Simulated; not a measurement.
# Ir2LiO6Pt3, a composed functional: a self-consistent calculation at fixed positions

Program: an electronic-structure code (development build), plane waves with its own PAW datasets. The cell is a known structure type with other elements put in, at an estimated volume. It was generated, and needn't be a real material.

## Input

Lengths are in Å, energies in eV and positions fractional. Keys for the starting density, mixing and convergence are left out.

```yaml
crystal:
  lattice:
    - [2.52697413, 4.37362913, 0.0]
    - [2.52697413, -4.37362913, 0.0]
    - [1.72033216, 0.0, -5.97392903]
  atoms:
    - { symbol: Ir, position: [0.3339, 0.6661, 0.0] }
    - { symbol: Ir, position: [0.6661, 0.3339, 0.0] }
    - { symbol: Li, position: [0.0, 0.0, 0.0] }
    - { symbol: O, position: [0.405, 0.405, 0.81] }
    - { symbol: O, position: [0.595, 0.595, 0.19] }
    - { symbol: O, position: [0.727, 0.063, 0.834] }
    - { symbol: O, position: [0.937, 0.273, 0.166] }
    - { symbol: O, position: [0.273, 0.937, 0.166] }
    - { symbol: O, position: [0.063, 0.727, 0.834] }
    - { symbol: Pt, position: [0.832, 0.168, 0.5] }
    - { symbol: Pt, position: [0.168, 0.832, 0.5] }
    - { symbol: Pt, position: [0.5, 0.5, 0.5] }
kpoints:
  mp_grid: { grid: [4, 4, 3], shift: [0.0, 0.0, 0.0] }
magnetization:
  spin_polarized: false
scf:
  occupations: { method: fermi_dirac, width: 0.0129 }
  lower_state_search: "off"
hamiltonian:
  pseudopotentials: { kind: paw }
  xc:
    exchange: { pbe: { weight: 1.0, kappa: 0.515, mu: 0.2604 } }
    correlation: { pbe: { weight: 1.0, beta: 0.0708 } }
basis:
  ecutwfc: 420
```

## Result

- Free energy: -65249.0899 eV per cell, -5437.4242 eV per atom (its zero depends on the PAW datasets)
- Energy extrapolated to zero smearing: -65249.0854 eV per cell
- Valence electrons: 127
- k-points at the start of the run: 17
- Spin: not polarised

Electrons near each atom are the smooth valence density's integral over a sphere (radii in Å: Ir 1.40, Li 1.40, O 0.95, Pt 1.40). The spheres may overlap, only waves up to 11 Å⁻¹ are summed, and the values aren't ionic charges.

| Atom | Electrons |
|---|---|
| Ir 1 | 16.84 |
| Ir 2 | 16.84 |
| Li 3 | 4.19 |
| O 4 | 5.86 |
| O 5 | 5.86 |
| O 6 | 5.83 |
| O 7 | 5.83 |
| O 8 | 5.83 |
| O 9 | 5.83 |
| Pt 10 | 17.05 |
| Pt 11 | 17.05 |
| Pt 12 | 17.47 |

Long-wave Fourier components of the smooth valence density, as its integral over the cell times exp(-iG·r), in electrons:

| h k l | d, Å | Re | Im |
|---|---|---|---|
| 1 -1 0 | 4.374 | -11.0 | 0.00 |
| 0 1 0 | 4.246 | -11.1 | 0.00 |
| 1 0 0 | 4.246 | -11.1 | 0.00 |
| 0 1 1 | 3.940 | -8.89 | 0.00 |
| 1 0 1 | 3.940 | -8.89 | 0.00 |
| 1 -1 1 | 3.529 | -10.0 | 0.00 |
| 1 -1 -1 | 3.529 | -10.0 | 0.00 |
| 0 1 -1 | 3.123 | -7.34 | 0.00 |
| 1 0 -1 | 3.123 | -7.34 | 0.00 |
| 0 0 2 | 2.987 | 38.9 | 0.00 |
| 0 1 2 | 2.780 | -6.82 | 0.00 |
| 1 0 2 | 2.780 | -6.82 | 0.00 |
| 1 1 1 | 2.504 | -25.0 | 0.00 |
| 1 -2 0 | 2.500 | -27.0 | 0.00 |

This state isn't known to be the ground state.
